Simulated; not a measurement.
# Tl2Tm2, PBE +U: a self-consistent calculation at fixed positions

Program: an electronic-structure code (development build), plane waves with its own PAW datasets. The cell matches entry 1539722 of the Crystallography Open Database, at 0.980 times its volume per atom.

## Input

Lengths are in Å, energies in eV and positions fractional. Keys for the starting density, mixing and convergence are left out.

```yaml
crystal:
  lattice:
    - [7.60325911, 0.0, 0.0]
    - [0.0, 3.80162955, 0.0]
    - [0.0, 0.0, 3.80162955]
  atoms:
    - { symbol: Tl, position: [0.0, 0.0, 0.0] }
    - { symbol: Tl, position: [0.5, 0.0, 0.0] }
    - { symbol: Tm, position: [0.25, 0.5, 0.5], spin: 2.0 }
    - { symbol: Tm, position: [0.75, 0.5, 0.5], spin: 2.0 }
kpoints:
  mp_grid: { grid: [3, 5, 5], shift: [0.5, 0.5, 0.5] }
magnetization:
  spin_polarized: true
scf:
  occupations: { method: fermi_dirac }
hamiltonian:
  pseudopotentials: { kind: paw }
  xc: pbe
  hubbard:
    projectors: all-electron-ortho-atomic
    sites: [{ species: Tm, l: f, u: 5.41, j: 0.46 }]
basis:
  ecutwfc: 420
```

## Result

- Free energy: -48712.2385 eV per cell, -12178.0596 eV per atom (its zero depends on the PAW datasets)
- Energy extrapolated to zero smearing: -48712.1969 eV per cell
- Valence electrons: 72
- k-points at the start of the run: 38 (the crystal's symmetry wasn't imposed)
- Spin: collinear
- Total spin moment of the cell: about 2.1 μB

Electrons near each atom are the smooth valence density's integral over a sphere (radii in Å: Tl 1.40, Tm 1.40). The spheres may overlap, only waves up to 11 Å⁻¹ are summed, and the values aren't ionic charges. The spin moments are the program's own, from other spheres that don't overlap.

| Atom | Electrons | Spin moment, μB |
|---|---|---|
| Tl 1 | 11.41 | 0.00 |
| Tl 2 | 11.41 | 0.00 |
| Tm 3 | 20.91 | 1.05 |
| Tm 4 | 20.91 | 1.05 |

Long-wave Fourier components of the smooth valence density, as its integral over the cell times exp(-iG·r), in electrons:

| h k l | d, Å | Re | Im |
|---|---|---|---|
| 2 0 0 | 3.802 | -18.3 | 0.00 |
| 0 0 1 | 3.802 | -18.3 | 0.00 |
| 0 1 0 | 3.802 | -18.3 | 0.00 |
| 2 0 1 | 2.688 | 41.7 | 0.00 |
| 2 0 -1 | 2.688 | 41.7 | 0.00 |
| 2 1 0 | 2.688 | 41.7 | 0.00 |
| 2 -1 0 | 2.688 | 41.7 | 0.00 |
| 0 1 1 | 2.688 | 41.7 | 0.00 |
| 0 1 -1 | 2.688 | 41.7 | 0.00 |
| 2 1 1 | 2.195 | -16.9 | 0.00 |
| 2 1 -1 | 2.195 | -16.9 | 0.00 |
| 2 -1 1 | 2.195 | -16.9 | 0.00 |
| 2 -1 -1 | 2.195 | -16.9 | 0.00 |
| 4 0 0 | 1.901 | 29.2 | 0.00 |

This state isn't known to be the ground state. An open f shell has many self-consistent states, and a run often ends in a higher one.
